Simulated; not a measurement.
# F6AgSb, a composed functional: a self-consistent calculation at fixed positions

Program: an electronic-structure code (development build), plane waves with its own PAW datasets. The cell is a known structure type with other elements put in, at an estimated volume. It was generated, and needn't be a real material.

## Input

Lengths are in Å, energies in eV and positions fractional. Keys for the starting density, mixing and convergence are left out.

```yaml
crystal:
  lattice:
    - [5.240316, 0.0, 0.0]
    - [-2.546699, 4.63625, 0.0]
    - [0.06929, -2.764911, 4.951173]
  atoms:
    - { symbol: F, position: [0.2508, 0.8537, 0.7367] }
    - { symbol: F, position: [0.7492, 0.1463, 0.2633] }
    - { symbol: F, position: [0.5758, 0.4399, 0.7232] }
    - { symbol: F, position: [0.4242, 0.5601, 0.2768] }
    - { symbol: F, position: [0.8644, 0.1243, 0.7376] }
    - { symbol: F, position: [0.1356, 0.8757, 0.2624] }
    - { symbol: Ag, position: [0.0, 0.0, 0.0] }
    - { symbol: Sb, position: [0.5, 0.0, 0.5] }
kpoints:
  mp_grid: { grid: [3, 3, 2], shift: [0, 0, 0] }
magnetization:
  spin_polarized: false
scf:
  occupations: { method: fermi_dirac, width: 0.0455 }
hamiltonian:
  pseudopotentials: { kind: paw }
  xc: { exchange: pbe, correlation: pbe, exx: { coeff: 0.123 } }
basis:
  ecutwfc: 420
```

## Result

The hybrid ran on the mesh above. Its free energy and density were then corrected to a 4×5×4 mesh, by adding the change that a PBE run showed between the two meshes.

- Free energy: -18926.1539 eV per cell, -2365.7692 eV per atom (its zero depends on the PAW datasets)
- Valence electrons: 76
- k-points at the start of the run: 10
- Spin: not polarised

Electrons near each atom are the smooth valence density's integral over a sphere (radii in Å: F 0.96, Ag 1.40, Sb 1.40). The spheres may overlap, only waves up to 11 Å⁻¹ are summed, and the values aren't ionic charges.

| Atom | Electrons |
|---|---|
| F 1 | 6.73 |
| F 2 | 6.73 |
| F 3 | 6.72 |
| F 4 | 6.72 |
| F 5 | 6.73 |
| F 6 | 6.73 |
| Ag 7 | 18.14 |
| Sb 8 | 13.62 |

Long-wave Fourier components of the smooth valence density, as the integral over the cell of the density times exp(-iG·r), in electrons:

| h k l | d, Å | Re | Im |
|---|---|---|---|
| 0 0 1 | 4.951 | 0.31 | 0.00 |
| 1 0 0 | 4.449 | 1.57 | 0.00 |
| 1 -1 0 | 4.349 | 1.99 | 0.00 |
| 0 1 -1 | 4.337 | 1.73 | 0.00 |
| 0 1 0 | 4.048 | 30.0 | 0.00 |
| 1 -1 1 | 3.847 | 28.5 | 0.00 |
| 1 0 -1 | 3.814 | 28.3 | 0.00 |
| 1 0 1 | 2.963 | 19.9 | 0.00 |
| 1 -1 -1 | 2.890 | 16.6 | 0.00 |
| 0 1 -2 | 2.807 | 16.9 | 0.00 |
| 1 1 -1 | 2.675 | 9.91 | 0.00 |
| 1 -2 1 | 2.641 | 2.51 | 0.00 |
| 2 -1 0 | 2.619 | 2.87 | 0.00 |
| 0 1 1 | 2.578 | 6.87 | 0.00 |

This state isn't known to be the ground state.
